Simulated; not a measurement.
# Se, PBE: a self-consistent calculation at fixed positions

Program: an electronic-structure code (development build), plane waves with its own PAW datasets. The system is an isolated atom, molecule or cluster in a periodic box.

## Input

Lengths are in Å, energies in eV and positions fractional. Keys for the starting density, mixing and convergence are left out.

```yaml
crystal:
  lattice:
    - [8.51645, 0.0, 0.0]
    - [0.0, 5.566913, 0.0]
    - [0.0, 0.0, 6.660227]
  atoms:
    - { symbol: Se, position: [0.50558, 0.737404, 0.858581] }
kpoints:
  mp_grid: { grid: [1, 1, 1], shift: [0.0, 0.0, 0.0] }
magnetization:
  spin_polarized: false
scf:
  occupations: { method: fermi_dirac }
  lower_state_search: "off"
hamiltonian:
  pseudopotentials: { kind: paw }
  xc: pbe
basis:
  ecutwfc: 420
```

## Result

- Free energy: -5465.8580 eV per cell, -5465.8580 eV per atom (its zero depends on the PAW datasets)
- Energy extrapolated to zero smearing: -5465.6678 eV per cell
- Valence electrons: 16
- k-points at the start of the run: 1
- Spin: not polarised

Electrons near each atom are the smooth valence density's integral over a sphere (radii in Å: Se 1.40). The spheres may overlap, only waves up to 11 Å⁻¹ are summed, and the values aren't ionic charges.

| Atom | Electrons |
|---|---|
| Se 1 | 14.47 |

Long-wave Fourier components of the smooth valence density, as its integral over the cell times exp(-iG·r), in electrons:

| h k l | d, Å | Re | Im |
|---|---|---|---|
| 1 0 0 | 8.517 | -15.0 | 0.53 |
| 0 0 1 | 6.660 | 9.16 | 11.3 |
| 0 1 0 | 5.567 | -1.11 | 14.0 |
| 1 0 1 | 5.246 | -9.05 | -10.4 |
| 1 0 -1 | 5.246 | -8.29 | 11.0 |
| 1 1 0 | 4.660 | 0.59 | -13.3 |
| 1 -1 0 | 4.660 | 1.52 | 13.2 |
| 0 1 1 | 4.271 | -10.6 | 7.32 |
| 0 1 -1 | 4.271 | 9.34 | 8.91 |
| 2 0 0 | 4.258 | 12.8 | -0.90 |
| 1 1 1 | 3.818 | 9.89 | -7.33 |
| 1 1 -1 | 3.818 | -9.20 | -8.17 |
| 1 -1 1 | 3.818 | -8.60 | 8.79 |
| 1 -1 -1 | 3.818 | 10.4 | 6.62 |

This state isn't known to be the ground state.
